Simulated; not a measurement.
# TbBi2ClO4, r2SCAN: a self-consistent calculation at fixed positions

Program: an electronic-structure code (development build), plane waves with its own PAW datasets. The cell is strained, with displaced atoms. It was generated, and needn't be a real material.

## Input

Lengths are in Å, energies in eV and positions fractional. Keys for the starting density, mixing and convergence are left out.

```yaml
crystal:
  lattice:
    - [3.892404, -0.05148, 0.075455]
    - [-0.05148, 3.890952, -0.021318]
    - [0.174102, -0.049189, 8.846317]
  atoms:
    - { symbol: Tb, position: [0.998292, 0.979258, 0.004116] }
    - { symbol: Bi, position: [0.554598, 0.530296, 0.689572] }
    - { symbol: Bi, position: [0.473428, 0.469477, 0.279876] }
    - { symbol: Cl, position: [0.000202, 0.991594, 0.481703] }
    - { symbol: O, position: [0.466727, 0.00616, 0.847116] }
    - { symbol: O, position: [0.978477, 0.52825, 0.858088] }
    - { symbol: O, position: [0.497039, 0.925183, 0.166413] }
    - { symbol: O, position: [0.004255, 0.505078, 0.136699] }
kpoints:
  mp_grid: { grid: [5, 5, 2], shift: [0.0, 0.0, 0.0] }
magnetization:
  spin_polarized: false
scf:
  occupations: { method: fermi_dirac, width: 0.0153 }
  lower_state_search: standard
hamiltonian:
  pseudopotentials: { kind: paw }
  xc: r2scan
basis:
  ecutwfc: 500
```

## Result

- Free energy: -38136.4392 eV per cell, -4767.0549 eV per atom (its zero depends on the PAW datasets)
- Energy extrapolated to zero smearing: -38136.4392 eV per cell
- Valence electrons: 80
- k-points at the start of the run: 26
- Spin: not polarised

Electrons near each atom are the smooth valence density's integral over a sphere (radii in Å: Tb 1.40, Bi 1.40, Cl 1.28, O 0.95). The spheres may overlap, only waves up to 11 Å⁻¹ are summed, and the values aren't ionic charges.

| Atom | Electrons |
|---|---|
| Tb 1 | 16.93 |
| Bi 2 | 12.53 |
| Bi 3 | 12.76 |
| Cl 4 | 6.22 |
| O 5 | 5.63 |
| O 6 | 5.66 |
| O 7 | 5.76 |
| O 8 | 5.72 |

Long-wave Fourier components of the smooth valence density, as its integral over the cell times exp(-iG·r), in electrons:

| h k l | d, Å | Re | Im |
|---|---|---|---|
| 0 0 1 | 8.841 | 17.4 | -2.05 |
| 0 0 2 | 4.420 | -4.48 | -2.56 |
| 0 1 0 | 3.890 | -1.34 | 5.19 |
| 1 0 0 | 3.889 | -0.36 | 1.19 |
| 1 0 1 | 3.612 | 10.7 | -0.57 |
| 0 1 -1 | 3.574 | 14.2 | 3.03 |
| 0 1 1 | 3.547 | 10.7 | 2.69 |
| 1 0 -1 | 3.510 | 18.8 | -1.41 |
| 1 0 2 | 2.978 | 31.8 | 1.75 |
| 0 0 3 | 2.947 | 2.59 | 2.00 |
| 0 1 -2 | 2.935 | 22.1 | -2.57 |
| 0 1 2 | 2.905 | 27.6 | 4.20 |
| 1 0 -2 | 2.865 | 26.1 | -2.18 |
| 1 -1 0 | 2.787 | 11.9 | -3.30 |

This state isn't known to be the ground state.
